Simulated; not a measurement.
# Ce4Ni8, PBE: a self-consistent calculation at fixed positions

Program: an electronic-structure code (development build), plane waves with its own PAW datasets. The cell matches entry 1524647 of the Crystallography Open Database, at 1.024 times its volume per atom.

## Input

Lengths are in Å, energies in eV and positions fractional. Keys for the starting density, mixing and convergence are left out.

```yaml
crystal:
  lattice:
    - [0.0, 3.64162745, 3.64162745]
    - [7.2832549, 0.0, 7.2832549]
    - [3.64162745, 3.64162745, 0.0]
  atoms:
    - { symbol: Ce, position: [0.0, 0.0, 0.0] }
    - { symbol: Ce, position: [0.0, 0.5, 0.0] }
    - { symbol: Ce, position: [0.25, 0.125, 0.25] }
    - { symbol: Ce, position: [0.25, 0.625, 0.25] }
    - { symbol: Ni, position: [0.625, 0.3125, 0.625] }
    - { symbol: Ni, position: [0.625, 0.8125, 0.625] }
    - { symbol: Ni, position: [0.125, 0.3125, 0.625] }
    - { symbol: Ni, position: [0.125, 0.8125, 0.625] }
    - { symbol: Ni, position: [0.625, 0.3125, 0.125] }
    - { symbol: Ni, position: [0.625, 0.8125, 0.125] }
    - { symbol: Ni, position: [0.625, 0.0625, 0.625] }
    - { symbol: Ni, position: [0.625, 0.5625, 0.625] }
kpoints:
  mp_grid: { grid: [4, 2, 4], shift: [0.0, 0.5, 0.0] }
magnetization:
  spin_polarized: true
scf:
  occupations: { method: fermi_dirac }
hamiltonian:
  pseudopotentials: { kind: paw }
  xc: pbe
basis:
  ecutwfc: 420
```

## Result

- Free energy: -73024.9160 eV per cell, -6085.4097 eV per atom (its zero depends on the PAW datasets)
- Energy extrapolated to zero smearing: -73024.5427 eV per cell
- Valence electrons: 192
- k-points at the start of the run: 16 (the crystal's symmetry wasn't imposed)
- Spin: collinear, with every site's spin moment under 0.01 μB

Electrons near each atom are the smooth valence density's integral over a sphere (radii in Å: Ce 1.40, Ni 1.38). The spheres may overlap, only waves up to 11 Å⁻¹ are summed, and the values aren't ionic charges.

| Atom | Electrons |
|---|---|
| Ce 1 | 9.58 |
| Ce 2 | 9.58 |
| Ce 3 | 9.58 |
| Ce 4 | 9.58 |
| Ni 5 | 17.71 |
| Ni 6 | 17.71 |
| Ni 7 | 17.71 |
| Ni 8 | 17.71 |
| Ni 9 | 17.71 |
| Ni 10 | 17.71 |
| Ni 11 | 17.71 |
| Ni 12 | 17.71 |

Long-wave Fourier components of the smooth valence density, as its integral over the cell times exp(-iG·r), in electrons:

| h k l | d, Å | Re | Im |
|---|---|---|---|
| 0 2 0 | 4.205 | -29.5 | 29.5 |
| 1 0 0 | 4.205 | -29.5 | 29.5 |
| 0 0 1 | 4.205 | -29.5 | 29.5 |
| 1 2 1 | 4.205 | -29.5 | -29.5 |
| 1 -2 0 | 2.575 | 13.3 | 0.00 |
| 0 2 -1 | 2.575 | 13.3 | 0.00 |
| 1 0 -1 | 2.575 | 13.3 | 0.00 |
| 1 4 1 | 2.575 | 13.3 | 0.00 |
| 2 2 1 | 2.575 | 13.3 | 0.00 |
| 1 2 2 | 2.575 | 13.3 | 0.00 |
| 1 -2 1 | 2.196 | 36.1 | -36.1 |
| 1 -2 -1 | 2.196 | 36.1 | 36.1 |
| 0 4 1 | 2.196 | 36.1 | 36.1 |
| 1 2 -1 | 2.196 | 36.1 | -36.1 |

This state isn't known to be the ground state. An open f shell has many self-consistent states, and a run often ends in a higher one.
